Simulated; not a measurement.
# Se8Tb4K2Cu2, r2SCAN: a self-consistent calculation at fixed positions

Program: an electronic-structure code (development build), plane waves with its own PAW datasets. The cell is a known structure type with other elements put in, at an estimated volume. It was generated, and needn't be a real material.

## Input

Lengths are in Å, energies in eV and positions fractional. Keys for the starting density, mixing and convergence are left out.

```yaml
crystal:
  lattice:
    - [4.058869, 0.0, 0.0]
    - [2.029434, -6.866034, 0.0]
    - [0.0, 0.0, -14.024522]
  atoms:
    - { symbol: Se, position: [0.43253, 0.13494, 0.75] }
    - { symbol: Se, position: [0.56747, 0.86506, 0.25] }
    - { symbol: Tb, position: [0.36587, 0.26826, 0.93709] }
    - { symbol: Tb, position: [0.63413, 0.73174, 0.43709] }
    - { symbol: Tb, position: [0.63413, 0.73174, 0.06291] }
    - { symbol: Tb, position: [0.36587, 0.26826, 0.56291] }
    - { symbol: K, position: [0.1095, 0.781, 0.75] }
    - { symbol: K, position: [0.8905, 0.219, 0.25] }
    - { symbol: Cu, position: [0.83765, 0.3247, 0.75] }
    - { symbol: Cu, position: [0.16235, 0.6753, 0.25] }
    - { symbol: Se, position: [0.26412, 0.47176, 0.38886] }
    - { symbol: Se, position: [0.73588, 0.52824, 0.88886] }
    - { symbol: Se, position: [0.73588, 0.52824, 0.61114] }
    - { symbol: Se, position: [0.26412, 0.47176, 0.11114] }
    - { symbol: Se, position: [0.0, 0.0, 0.0] }
    - { symbol: Se, position: [0.0, 0.0, 0.5] }
kpoints:
  mp_grid: { grid: [5, 3, 2], shift: [0.5, 0.5, 0.5] }
magnetization:
  spin_polarized: false
scf:
  occupations: { method: fermi_dirac }
hamiltonian:
  pseudopotentials: { kind: paw }
  xc: r2scan
basis:
  ecutwfc: 500
```

## Result

- Free energy: -100004.9078 eV per cell, -6250.3067 eV per atom (its zero depends on the PAW datasets)
- Energy extrapolated to zero smearing: -100004.8269 eV per cell
- Valence electrons: 260
- k-points at the start of the run: 15 (the crystal's symmetry wasn't imposed)
- Spin: not polarised

Electrons near each atom are the smooth valence density's integral over a sphere (radii in Å: Se 1.40, Tb 1.40, K 1.40, Cu 1.40). The spheres may overlap, only waves up to 11 Å⁻¹ are summed, and the values aren't ionic charges.

| Atom | Electrons |
|---|---|
| Se 1 | 15.26 |
| Se 2 | 15.25 |
| Tb 3 | 16.79 |
| Tb 4 | 16.79 |
| Tb 5 | 16.79 |
| Tb 6 | 16.79 |
| K 7 | 7.89 |
| K 8 | 7.89 |
| Cu 9 | 18.71 |
| Cu 10 | 18.71 |
| Se 11 | 15.25 |
| Se 12 | 15.25 |
| Se 13 | 15.25 |
| Se 14 | 15.25 |
| Se 15 | 15.16 |
| Se 16 | 15.16 |

Long-wave Fourier components of the smooth valence density, as its integral over the cell times exp(-iG·r), in electrons:

| h k l | d, Å | Re | Im |
|---|---|---|---|
| 0 0 2 | 7.012 | 6.27 | 0.00 |
| 0 1 0 | 6.866 | -30.0 | -0.01 |
| 0 1 1 | 6.167 | 56.9 | -0.01 |
| 0 1 -1 | 6.167 | -56.9 | 0.01 |
| 0 1 2 | 4.906 | 7.68 | 0.00 |
| 0 1 -2 | 4.906 | 7.68 | 0.00 |
| 1 0 0 | 3.892 | -12.2 | 0.01 |
| 1 1 0 | 3.892 | -12.2 | -0.01 |
| 0 1 3 | 3.864 | 6.92 | -0.01 |
| 0 1 -3 | 3.864 | -6.92 | 0.01 |
| 1 0 1 | 3.751 | -25.6 | 0.01 |
| 1 0 -1 | 3.751 | 25.6 | -0.01 |
| 1 1 1 | 3.751 | 25.6 | 0.00 |
| 1 1 -1 | 3.751 | -25.6 | 0.00 |

This state isn't known to be the ground state.
